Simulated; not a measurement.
# K2Se4Nb2, PBE with spin-orbit coupling: a self-consistent calculation at fixed positions

Program: an electronic-structure code (development build), plane waves with its own PAW datasets. The cell is strained, with displaced atoms. It was generated, and needn't be a real material.

## Input

Lengths are in Å, energies in eV and positions fractional. Keys for the starting density, mixing and convergence are left out.

```yaml
crystal:
  lattice:
    - [3.606126, -0.04042, 0.010014]
    - [-1.838068, 3.127647, -0.037749]
    - [0.049036, -0.185125, 17.428929]
  atoms:
    - { symbol: K, position: [0.058066, 0.077113, 0.994166] }
    - { symbol: K, position: [0.025954, 0.045572, 0.505612] }
    - { symbol: Se, position: [0.276622, 0.594366, 0.155225] }
    - { symbol: Se, position: [0.623198, 0.352875, 0.628942] }
    - { symbol: Se, position: [0.319064, 0.666543, 0.354459] }
    - { symbol: Se, position: [0.766719, 0.415983, 0.853136] }
    - { symbol: Nb, position: [0.988628, 0.98398, 0.244271], spin: 1, spin_axis: [0.00281, -0.01062, 0.99994] }
    - { symbol: Nb, position: [0.014942, 0.042976, 0.758349], spin: 1, spin_axis: [0.00281, -0.01062, 0.99994] }
kpoints:
  mp_grid: { grid: [6, 6, 1], shift: [0.5, 0.0, 0.5] }
magnetization:
  noncollinear: true
  spin_orbit: true
scf:
  occupations: { method: gaussian, width: 0.0799 }
hamiltonian:
  pseudopotentials: { kind: paw_fr }
  xc: pbe
basis:
  ecutwfc: 420
```

## Result

- Free energy: -34064.8682 eV per cell, -4258.1085 eV per atom (its zero depends on the PAW datasets)
- Energy extrapolated to zero smearing: -34064.8645 eV per cell
- Valence electrons: 108
- k-points at the start of the run: 36
- Spin: spinor wavefunctions, with every site's spin moment under 0.01 μB

Electrons near each atom are the smooth valence density's integral over a sphere (radii in Å: K 1.40, Se 1.40, Nb 1.40). The spheres may overlap, only waves up to 11 Å⁻¹ are summed, and the values aren't ionic charges.

| Atom | Electrons |
|---|---|
| K 1 | 7.89 |
| K 2 | 7.93 |
| Se 3 | 15.22 |
| Se 4 | 14.95 |
| Se 5 | 14.99 |
| Se 6 | 15.19 |
| Nb 7 | 11.19 |
| Nb 8 | 11.05 |

Long-wave Fourier components of the smooth valence density, as its integral over the cell times exp(-iG·r), in electrons:

| h k l | d, Å | Re | Im |
|---|---|---|---|
| 0 0 1 | 17.426 | -1.04 | -0.95 |
| 0 0 2 | 8.713 | -21.8 | 0.41 |
| 0 0 3 | 5.809 | -6.07 | 7.63 |
| 0 0 4 | 4.356 | -14.6 | -3.61 |
| 0 0 5 | 3.485 | 13.2 | 4.16 |
| 1 -1 0 | 3.149 | 5.34 | 1.56 |
| 1 -1 1 | 3.107 | 28.2 | 5.16 |
| 0 1 0 | 3.106 | -7.90 | -3.68 |
| 1 -1 -1 | 3.091 | -30.2 | -0.46 |
| 1 0 0 | 3.088 | 10.5 | -5.09 |
| 0 1 -1 | 3.069 | -28.9 | -0.30 |
| 0 1 1 | 3.047 | 23.2 | -1.04 |
| 1 0 -1 | 3.044 | 38.2 | -0.40 |
| 1 0 1 | 3.038 | -21.6 | 1.00 |

This state isn't known to be the ground state.
